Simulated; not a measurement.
# Al2S8P2, r2SCAN: a self-consistent calculation at fixed positions

Program: an electronic-structure code (development build), plane waves with its own PAW datasets. The cell is disordered. It was generated, and needn't be a real material.

## Input

Lengths are in Å, energies in eV and positions fractional. Keys for the starting density, mixing and convergence are left out.

```yaml
crystal:
  lattice:
    - [5.796761, -0.901986, -1.315959]
    - [0.547261, 6.283909, -0.052384]
    - [0.734281, 0.277681, 6.601177]
  atoms:
    - { symbol: Al, position: [0.48665, 0.061581, 0.781858] }
    - { symbol: S, position: [0.878217, 0.113115, 0.575374] }
    - { symbol: S, position: [0.146918, 0.323076, 0.875253] }
    - { symbol: S, position: [0.659114, 0.645895, 0.159131] }
    - { symbol: S, position: [0.202093, 0.646196, 0.138118] }
    - { symbol: S, position: [0.463073, 0.743747, 0.491058] }
    - { symbol: S, position: [0.905993, 0.295056, 0.198078] }
    - { symbol: Al, position: [0.4655, 0.106174, 0.219866] }
    - { symbol: P, position: [0.919628, 0.945253, 0.96608] }
    - { symbol: P, position: [0.751794, 0.543508, 0.780151] }
    - { symbol: S, position: [0.994487, 0.703955, 0.475041] }
    - { symbol: S, position: [0.260727, 0.345318, 0.491478] }
kpoints:
  mp_grid: { grid: [3, 3, 3], shift: [0.0, 0.5, 0.0] }
magnetization:
  spin_polarized: false
scf:
  occupations: { method: fermi_dirac, width: 0.076 }
  lower_state_search: "off"
hamiltonian:
  pseudopotentials: { kind: paw }
  xc: r2scan
basis:
  ecutwfc: 500
```

## Result

- Free energy: -9834.8614 eV per cell, -819.5718 eV per atom (its zero depends on the PAW datasets)
- Energy extrapolated to zero smearing: -9834.7799 eV per cell
- Valence electrons: 64
- k-points at the start of the run: 14
- Spin: not polarised

Electrons near each atom are the smooth valence density's integral over a sphere (radii in Å: Al 1.40, S 1.32, P 1.39). The spheres may overlap, only waves up to 11 Å⁻¹ are summed, and the values aren't ionic charges.

| Atom | Electrons |
|---|---|
| Al 1 | 1.59 |
| S 2 | 5.00 |
| S 3 | 5.03 |
| S 4 | 4.99 |
| S 5 | 4.99 |
| S 6 | 5.03 |
| S 7 | 5.01 |
| Al 8 | 1.54 |
| P 9 | 3.93 |
| P 10 | 3.87 |
| S 11 | 4.93 |
| S 12 | 5.02 |

Long-wave Fourier components of the smooth valence density, as the integral over the cell of the density times exp(-iG·r), in electrons:

| h k l | d, Å | Re | Im |
|---|---|---|---|
| 0 0 1 | 6.598 | -2.96 | -3.55 |
| 0 1 0 | 6.291 | -6.94 | 1.49 |
| 1 0 0 | 5.960 | 8.68 | 0.95 |
| 1 0 -1 | 4.699 | 2.85 | 1.12 |
| 0 1 1 | 4.637 | 3.65 | 2.14 |
| 0 1 -1 | 4.474 | -5.66 | -4.68 |
| 1 -1 0 | 4.461 | 2.84 | 9.50 |
| 1 1 0 | 4.204 | -2.05 | -2.02 |
| 1 0 1 | 4.190 | 1.40 | 2.81 |
| 1 -1 -1 | 3.902 | -0.29 | -6.11 |
| 1 1 -1 | 3.641 | 0.45 | 0.33 |
| 1 -1 1 | 3.518 | 1.07 | 2.45 |
| 1 1 1 | 3.457 | -1.34 | -4.21 |
| 0 0 2 | 3.299 | 5.39 | -3.73 |

This state isn't known to be the ground state.
